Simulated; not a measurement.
# Ru2O6La2, PBE +U: a self-consistent calculation at fixed positions

Program: an electronic-structure code (development build), plane waves with its own PAW datasets. The cell is a known structure type with other elements put in, at an estimated volume. It was generated, and needn't be a real material.

## Input

Lengths are in Å, energies in eV and positions fractional. Keys for the starting density, mixing and convergence are left out.

```yaml
crystal:
  lattice:
    - [0.0, 4.0541029, 4.0541029]
    - [4.0541029, 0.0, 4.0541029]
    - [4.0541029, 4.0541029, 0.0]
  symmetry: { detect: false, time_reversal: true }
  atoms:
    - { symbol: Ru, position: [0.0, 0.0, 0.0], spin: 5.0 }
    - { symbol: Ru, position: [0.5, 0.5, 0.5], spin: 5.0 }
    - { symbol: O, position: [0.75, 0.25, 0.25] }
    - { symbol: O, position: [0.25, 0.75, 0.75] }
    - { symbol: O, position: [0.25, 0.75, 0.25] }
    - { symbol: O, position: [0.75, 0.25, 0.75] }
    - { symbol: O, position: [0.25, 0.25, 0.75] }
    - { symbol: O, position: [0.75, 0.75, 0.25] }
    - { symbol: La, position: [0.25, 0.25, 0.25] }
    - { symbol: La, position: [0.75, 0.75, 0.75] }
kpoints:
  mp_grid: { grid: [4, 4, 4], shift: [0.0, 0.0, 0.0] }
magnetization:
  spin_polarized: true
scf:
  occupations: { method: fermi_dirac }
hamiltonian:
  pseudopotentials: { kind: paw }
  xc: pbe
  hubbard:
    projectors: all-electron-ortho-atomic
    sites: [{ species: Ru, l: d, u_eff: 2.29 }]
basis:
  ecutwfc: 420
```

## Result

- Free energy: -27663.0320 eV per cell, -2766.3032 eV per atom (its zero depends on the PAW datasets)
- Energy extrapolated to zero smearing: -27662.9885 eV per cell
- Valence electrons: 90
- k-points at the start of the run: 36
- Spin: collinear
- Total spin moment of the cell: about 2.0 μB

Electrons near each atom are the smooth valence density's integral over a sphere (radii in Å: Ru 1.40, O 0.95, La 1.40). The spheres may overlap, only waves up to 11 Å⁻¹ are summed, and the values aren't ionic charges. The spin moments are the program's own, from other spheres that don't overlap.

| Atom | Electrons | Spin moment, μB |
|---|---|---|
| Ru 1 | 15.60 | 0.59 |
| Ru 2 | 15.60 | 0.58 |
| O 3 | 5.68 | 0.05 |
| O 4 | 5.68 | 0.05 |
| O 5 | 5.68 | 0.07 |
| O 6 | 5.68 | 0.07 |
| O 7 | 5.68 | 0.07 |
| O 8 | 5.68 | 0.07 |
| La 9 | 8.02 | 0.00 |
| La 10 | 8.02 | 0.00 |

Long-wave Fourier components of the smooth valence density, as the integral over the cell of the density times exp(-iG·r), in electrons:

| h k l | d, Å | Re | Im |
|---|---|---|---|
| 0 1 1 | 4.054 | 22.0 | 0.00 |
| 1 0 1 | 4.054 | 22.1 | 0.00 |
| 1 1 0 | 4.054 | 22.1 | 0.00 |
| 0 1 -1 | 2.867 | 17.0 | 0.00 |
| 1 0 -1 | 2.867 | 16.9 | 0.00 |
| 1 1 2 | 2.867 | 16.9 | 0.00 |
| 1 2 1 | 2.867 | 16.9 | 0.00 |
| 1 -1 0 | 2.867 | 16.9 | 0.00 |
| 2 1 1 | 2.867 | 16.9 | 0.00 |
| 2 1 0 | 2.445 | -0.07 | 0.00 |
| 2 2 1 | 2.445 | -0.06 | 0.00 |
| 0 1 2 | 2.445 | 0.07 | 0.00 |
| 0 2 1 | 2.445 | 0.07 | 0.00 |
| 1 2 2 | 2.445 | 0.06 | 0.00 |

This state isn't known to be the ground state.
